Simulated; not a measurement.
# B2Ir4, PBE0: a self-consistent calculation at fixed positions

Program: an electronic-structure code (development build), plane waves with its own PAW datasets. The cell is a known structure type with other elements put in, at an estimated volume. It was generated, and needn't be a real material.

## Input

Lengths are in Å, energies in eV and positions fractional. Keys for the starting density, mixing and convergence are left out.

```yaml
crystal:
  lattice:
    - [0.0, 3.20055633, 3.20055633]
    - [3.20055633, 0.0, 3.20055633]
    - [3.20055633, 3.20055633, 0.0]
  atoms:
    - { symbol: B, position: [0.0, 0.0, 0.0] }
    - { symbol: B, position: [0.25, 0.25, 0.25] }
    - { symbol: Ir, position: [0.625, 0.625, 0.625] }
    - { symbol: Ir, position: [0.125, 0.625, 0.625] }
    - { symbol: Ir, position: [0.625, 0.625, 0.125] }
    - { symbol: Ir, position: [0.625, 0.125, 0.625] }
kpoints:
  mp_grid: { grid: [3, 3, 3], shift: [0, 0, 0] }
magnetization:
  spin_polarized: false
scf:
  occupations: { method: fermi_dirac, width: 0.0215 }
hamiltonian:
  pseudopotentials: { kind: paw }
  xc: pbe0
basis:
  ecutwfc: 420
```

## Result

The hybrid ran on the mesh above. Its free energy and density were then corrected to a 5×5×5 mesh, by adding the change that a PBE run showed between the two meshes.

- Free energy: -48028.3794 eV per cell, -8004.7299 eV per atom (its zero depends on the PAW datasets)
- Valence electrons: 74
- k-points at the start of the run: 4
- Spin: not polarised

Electrons near each atom are the smooth valence density's integral over a sphere (radii in Å: B 1.15, Ir 1.40). The spheres may overlap, only waves up to 11 Å⁻¹ are summed, and the values aren't ionic charges.

| Atom | Electrons |
|---|---|
| B 1 | 2.39 |
| B 2 | 2.39 |
| Ir 3 | 17.83 |
| Ir 4 | 17.83 |
| Ir 5 | 17.83 |
| Ir 6 | 17.83 |

Long-wave Fourier components of the smooth valence density, as its integral over the cell times exp(-iG·r), in electrons:

| h k l | d, Å | Re | Im |
|---|---|---|---|
| 0 1 0 | 3.696 | -15.0 | 15.0 |
| 1 0 0 | 3.696 | -15.0 | 15.0 |
| 1 1 1 | 3.696 | -15.0 | -15.0 |
| 0 0 1 | 3.696 | -15.0 | 15.0 |
| 1 -1 0 | 2.263 | 1.17 | 0.00 |
| 0 1 -1 | 2.263 | 1.17 | 0.00 |
| 1 0 -1 | 2.263 | 1.17 | 0.00 |
| 1 1 2 | 2.263 | 1.17 | 0.00 |
| 1 2 1 | 2.263 | 1.17 | 0.00 |
| 2 1 1 | 2.263 | 1.17 | 0.00 |
| 0 2 1 | 1.930 | 7.87 | 7.87 |
| 2 0 1 | 1.930 | 7.87 | 7.87 |
| 1 2 0 | 1.930 | 7.87 | 7.87 |
| 1 2 2 | 1.930 | 7.87 | -7.87 |

This state isn't known to be the ground state.
